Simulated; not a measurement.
# In2Co3S2, a composed functional +U: a self-consistent calculation at fixed positions

Program: an electronic-structure code (development build), plane waves with its own PAW datasets. The cell is a crystal's, with a point defect. It was generated, and needn't be a real material.

## Input

Lengths are in Å, energies in eV and positions fractional. Keys for the starting density, mixing and convergence are left out.

```yaml
crystal:
  lattice:
    - [-0.0069, -3.080355, 4.425199]
    - [2.62186, -1.635243, -4.427802]
    - [2.975828, 1.643855, 4.425111]
  atoms:
    - { symbol: In, position: [0.983458, 0.975759, 0.998696] }
    - { symbol: In, position: [0.984557, 0.465871, 0.501776] }
    - { symbol: Co, position: [0.510691, 0.003628, 0.50203] }
    - { symbol: Co, position: [0.980405, 0.984114, 0.482875] }
    - { symbol: S, position: [0.736663, 0.298214, 0.839811] }
    - { symbol: S, position: [0.272397, 0.713031, 0.164327] }
    - { symbol: Co, position: [0.543447, 0.522499, 0.507018] }
kpoints:
  mp_grid: { grid: [4, 4, 4], shift: [0.5, 0.0, 0.5] }
magnetization:
  spin_polarized: false
scf:
  occupations: { method: gaussian, width: 0.07 }
  lower_state_search: "off"
hamiltonian:
  pseudopotentials: { kind: paw }
  xc: { exchange: rpbe, correlation: pbe }
  hubbard:
    projectors: atomic
    sites: [{ species: Co, l: d, u: 1.99, j: 0.47 }]
basis:
  ecutwfc: 420
```

## Result

- Free energy: -28408.8531 eV per cell, -4058.4076 eV per atom (its zero depends on the PAW datasets)
- Energy extrapolated to zero smearing: -28408.8415 eV per cell
- Valence electrons: 89
- k-points at the start of the run: 32
- Spin: not polarised

Electrons near each atom are the smooth valence density's integral over a sphere (radii in Å: In 1.40, Co 1.39, S 1.32). The spheres may overlap, only waves up to 11 Å⁻¹ are summed, and the values aren't ionic charges.

| Atom | Electrons |
|---|---|
| In 1 | 11.46 |
| In 2 | 12.31 |
| Co 3 | 16.96 |
| Co 4 | 17.03 |
| S 5 | 5.74 |
| S 6 | 5.50 |
| Co 7 | 16.32 |

Eigenvalues of the Hubbard occupation matrices (for one spin):

- Co 3 3d: 0.69 0.78 0.83 0.93 0.96
- Co 4 3d: 0.70 0.78 0.83 0.93 0.95
- Co 7 3d: 0.57 0.71 0.88 0.96 0.97

Long-wave Fourier components of the smooth valence density, as its integral over the cell times exp(-iG·r), in electrons:

| h k l | d, Å | Re | Im |
|---|---|---|---|
| 0 0 1 | 4.640 | -40.1 | -0.63 |
| 0 1 0 | 4.435 | 12.7 | 2.66 |
| 1 -1 1 | 4.426 | 3.75 | -1.84 |
| 1 0 0 | 4.425 | 4.34 | 8.75 |
| 1 -1 0 | 3.886 | 7.25 | -0.31 |
| 1 0 1 | 3.876 | 7.10 | -8.29 |
| 0 1 -1 | 3.874 | -3.34 | 2.39 |
| 0 1 1 | 2.796 | 4.91 | -1.97 |
| 1 0 -1 | 2.790 | 15.4 | -3.84 |
| 1 -1 2 | 2.787 | 15.0 | 1.76 |
| 1 -2 1 | 2.700 | 16.3 | -0.08 |
| 1 1 0 | 2.696 | 14.9 | -1.71 |
| 2 -1 1 | 2.696 | 5.14 | -6.62 |
| 1 -1 -1 | 2.395 | -1.63 | 0.56 |

This state isn't known to be the ground state.
